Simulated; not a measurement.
# RbZn4As3, LDA: a self-consistent calculation at fixed positions

Program: an electronic-structure code (development build), plane waves with its own PAW datasets. The cell is a known structure type with other elements put in, at an estimated volume, with no exact symmetry. It was generated, and needn't be a real material.

## Input

Lengths are in Å, energies in eV and positions fractional. Keys for the starting density, mixing and convergence are left out.

```yaml
crystal:
  lattice:
    - [4.17071419, 0.02090653, -0.00678101]
    - [0.02090653, 4.25091326, -0.04673041]
    - [-0.01683392, -0.1160028, 10.07693742]
  atoms:
    - { symbol: Rb, position: [0.991107, 0.994713, 0.498736] }
    - { symbol: Zn, position: [0.066048, 0.427053, 0.170973] }
    - { symbol: Zn, position: [0.487775, 0.988027, 0.16025] }
    - { symbol: Zn, position: [0.983393, 0.475369, 0.825589] }
    - { symbol: Zn, position: [0.515476, 0.026315, 0.825786] }
    - { symbol: As, position: [0.472637, 0.477777, 0.313523] }
    - { symbol: As, position: [0.548195, 0.496402, 0.7089] }
    - { symbol: As, position: [0.035502, 0.962188, 0.984641] }
kpoints:
  mp_grid: { grid: [4, 4, 2], shift: [0.5, 0.0, 0.5] }
magnetization:
  spin_polarized: false
scf:
  occupations: { method: gaussian, width: 0.0129 }
  lower_state_search: "off"
hamiltonian:
  pseudopotentials: { kind: paw }
  xc: lda
basis:
  ecutwfc: 420
```

## Result

- Free energy: -30477.7146 eV per cell, -3809.7143 eV per atom (its zero depends on the PAW datasets)
- Energy extrapolated to zero smearing: -30477.7146 eV per cell
- Valence electrons: 102
- k-points at the start of the run: 16
- Spin: not polarised

Electrons near each atom are the smooth valence density's integral over a sphere (radii in Å: Rb 1.40, Zn 1.40, As 1.40). The spheres may overlap, only waves up to 11 Å⁻¹ are summed, and the values aren't ionic charges.

| Atom | Electrons |
|---|---|
| Rb 1 | 7.45 |
| Zn 2 | 11.33 |
| Zn 3 | 11.18 |
| Zn 4 | 11.49 |
| Zn 5 | 11.38 |
| As 6 | 14.14 |
| As 7 | 14.37 |
| As 8 | 14.13 |

Long-wave Fourier components of the smooth valence density, as its integral over the cell times exp(-iG·r), in electrons:

| h k l | d, Å | Re | Im |
|---|---|---|---|
| 0 0 1 | 10.075 | 19.0 | 2.58 |
| 0 0 2 | 5.037 | -23.1 | 4.26 |
| 0 1 0 | 4.250 | -5.68 | -5.68 |
| 1 0 0 | 4.170 | -6.79 | -3.51 |
| 0 1 -1 | 3.948 | 16.3 | 0.41 |
| 0 1 1 | 3.885 | 12.4 | 0.11 |
| 1 0 -1 | 3.858 | 22.9 | -5.54 |
| 1 0 1 | 3.849 | 1.57 | -3.10 |
| 0 0 3 | 3.358 | -12.1 | -3.67 |
| 0 1 -2 | 3.285 | 32.0 | 8.90 |
| 1 0 -2 | 3.217 | 31.7 | -3.09 |
| 0 1 2 | 3.213 | 31.7 | 5.74 |
| 1 0 2 | 3.208 | 28.2 | -1.56 |
| 1 1 0 | 2.991 | 0.58 | -0.81 |

This state isn't known to be the ground state.
